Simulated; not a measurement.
# Na4IBr2, r2SCAN with spin-orbit coupling: a self-consistent calculation at fixed positions

Program: an electronic-structure code (development build), plane waves with its own PAW datasets. The cell is a crystal's, with a point defect. It was generated, and needn't be a real material.

## Input

Lengths are in Å, energies in eV and positions fractional. Keys for the starting density, mixing and convergence are left out.

```yaml
crystal:
  lattice:
    - [4.459641, 0.09228, -0.000419]
    - [0.157289, 7.704051, -0.094095]
    - [-0.0546, -2.730828, 7.60029]
  atoms:
    - { symbol: Na, position: [0.986919, 0.760261, 0.255246] }
    - { symbol: Na, position: [0.509604, 0.777388, 0.763807] }
    - { symbol: Na, position: [0.032349, 0.207226, 0.752098] }
    - { symbol: Na, position: [0.510118, 0.22646, 0.254307] }
    - { symbol: I, position: [0.968004, 0.516856, 0.510504] }
    - { symbol: Br, position: [0.085517, 0.989247, 0.994992] }
    - { symbol: Br, position: [0.487478, 0.995745, 0.464547] }
kpoints:
  mp_grid: { grid: [4, 3, 3], shift: [0.5, 0.0, 0.5] }
magnetization:
  noncollinear: true
  spin_orbit: true
scf:
  occupations: { method: methfessel_paxton, width: 0.0646 }
hamiltonian:
  pseudopotentials: { kind: paw_fr }
  xc: r2scan
basis:
  ecutwfc: 500
```

## Result

- Free energy: -19058.1314 eV per cell, -2722.5902 eV per atom (its zero depends on the PAW datasets)
- Energy extrapolated to zero smearing: -19058.1314 eV per cell
- Valence electrons: 67
- k-points at the start of the run: 18
- Spin: spinor wavefunctions, with every site's spin moment under 0.01 μB

Electrons near each atom are the smooth valence density's integral over a sphere (radii in Å: Na 1.40, I 1.40, Br 1.40). The spheres may overlap, only waves up to 11 Å⁻¹ are summed, and the values aren't ionic charges.

| Atom | Electrons |
|---|---|
| Na 1 | 8.15 |
| Na 2 | 8.19 |
| Na 3 | 8.14 |
| Na 4 | 8.17 |
| I 5 | 15.15 |
| Br 6 | 6.12 |
| Br 7 | 6.12 |

Long-wave Fourier components of the smooth valence density, as its integral over the cell times exp(-iG·r), in electrons:

| h k l | d, Å | Re | Im |
|---|---|---|---|
| 0 0 1 | 7.566 | -15.0 | -0.18 |
| 0 1 0 | 7.214 | 2.10 | 2.45 |
| 0 1 -1 | 6.471 | 15.3 | -0.52 |
| 0 1 1 | 4.495 | 13.2 | -0.86 |
| 1 0 0 | 4.457 | 12.1 | -0.20 |
| 0 1 -2 | 3.969 | -7.76 | -2.59 |
| 1 1 0 | 3.859 | -14.5 | -3.35 |
| 1 0 1 | 3.841 | -2.92 | -2.56 |
| 1 0 -1 | 3.839 | -6.74 | -6.02 |
| 0 2 -1 | 3.815 | -12.2 | 2.04 |
| 0 0 2 | 3.783 | -8.65 | 2.80 |
| 1 1 -1 | 3.731 | -9.03 | -1.22 |
| 1 -1 0 | 3.728 | -10.1 | -6.78 |
| 1 -1 1 | 3.613 | -8.87 | 5.76 |

This state isn't known to be the ground state.
